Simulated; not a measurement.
# HoSi2Ir2, r2SCAN: a self-consistent calculation at fixed positions

Program: an electronic-structure code (development build), plane waves with its own PAW datasets. The cell is a known structure type with other elements put in, at an estimated volume. It was generated, and needn't be a real material.

## Input

Lengths are in Å, energies in eV and positions fractional. Keys for the starting density, mixing and convergence are left out.

```yaml
crystal:
  lattice:
    - [0.0, 3.93783095, 0.0]
    - [3.93783095, 0.0, 0.0]
    - [1.96891497, 1.96891497, -5.2504406]
  atoms:
    - { symbol: Ho, position: [0.0, 0.0, 0.0] }
    - { symbol: Si, position: [0.372, 0.372, 0.256] }
    - { symbol: Si, position: [0.628, 0.628, 0.744] }
    - { symbol: Ir, position: [0.75, 0.25, 0.5] }
    - { symbol: Ir, position: [0.25, 0.75, 0.5] }
kpoints:
  mp_grid: { grid: [5, 5, 4], shift: [0.5, 0.5, 0.5] }
magnetization:
  spin_polarized: false
scf:
  occupations: { method: fermi_dirac }
  lower_state_search: standard
hamiltonian:
  pseudopotentials: { kind: paw }
  xc: r2scan
basis:
  ecutwfc: 500
```

## Result

- Free energy: -36508.9637 eV per cell, -7301.7927 eV per atom (its zero depends on the PAW datasets)
- Energy extrapolated to zero smearing: -36508.7793 eV per cell
- Valence electrons: 63
- k-points at the start of the run: 50 (the crystal's symmetry wasn't imposed)
- Spin: not polarised

Electrons near each atom are the smooth valence density's integral over a sphere (radii in Å: Ho 1.40, Si 1.40, Ir 1.40). The spheres may overlap, only waves up to 11 Å⁻¹ are summed, and the values aren't ionic charges.

| Atom | Electrons |
|---|---|
| Ho 1 | 18.92 |
| Si 2 | 4.18 |
| Si 3 | 4.18 |
| Ir 4 | 16.47 |
| Ir 5 | 16.47 |

Long-wave Fourier components of the smooth valence density, as its integral over the cell times exp(-iG·r), in electrons:

| h k l | d, Å | Re | Im |
|---|---|---|---|
| 0 0 1 | 5.250 | -10.8 | 0.00 |
| 0 1 0 | 3.687 | 13.0 | 0.00 |
| 1 0 0 | 3.687 | 13.0 | 0.00 |
| 0 1 1 | 3.687 | 13.0 | 0.00 |
| 1 0 1 | 3.687 | 13.0 | 0.00 |
| 1 -1 0 | 2.784 | -3.99 | 0.00 |
| 1 1 1 | 2.784 | -3.99 | 0.00 |
| 0 0 2 | 2.625 | 27.9 | 0.00 |
| 0 1 -1 | 2.616 | 13.3 | 0.00 |
| 1 0 -1 | 2.616 | 13.3 | 0.00 |
| 0 1 2 | 2.616 | 13.3 | 0.00 |
| 1 0 2 | 2.616 | 13.3 | 0.00 |
| 1 1 0 | 2.460 | 27.4 | 0.00 |
| 1 -1 1 | 2.460 | 27.4 | 0.00 |

This state isn't known to be the ground state.
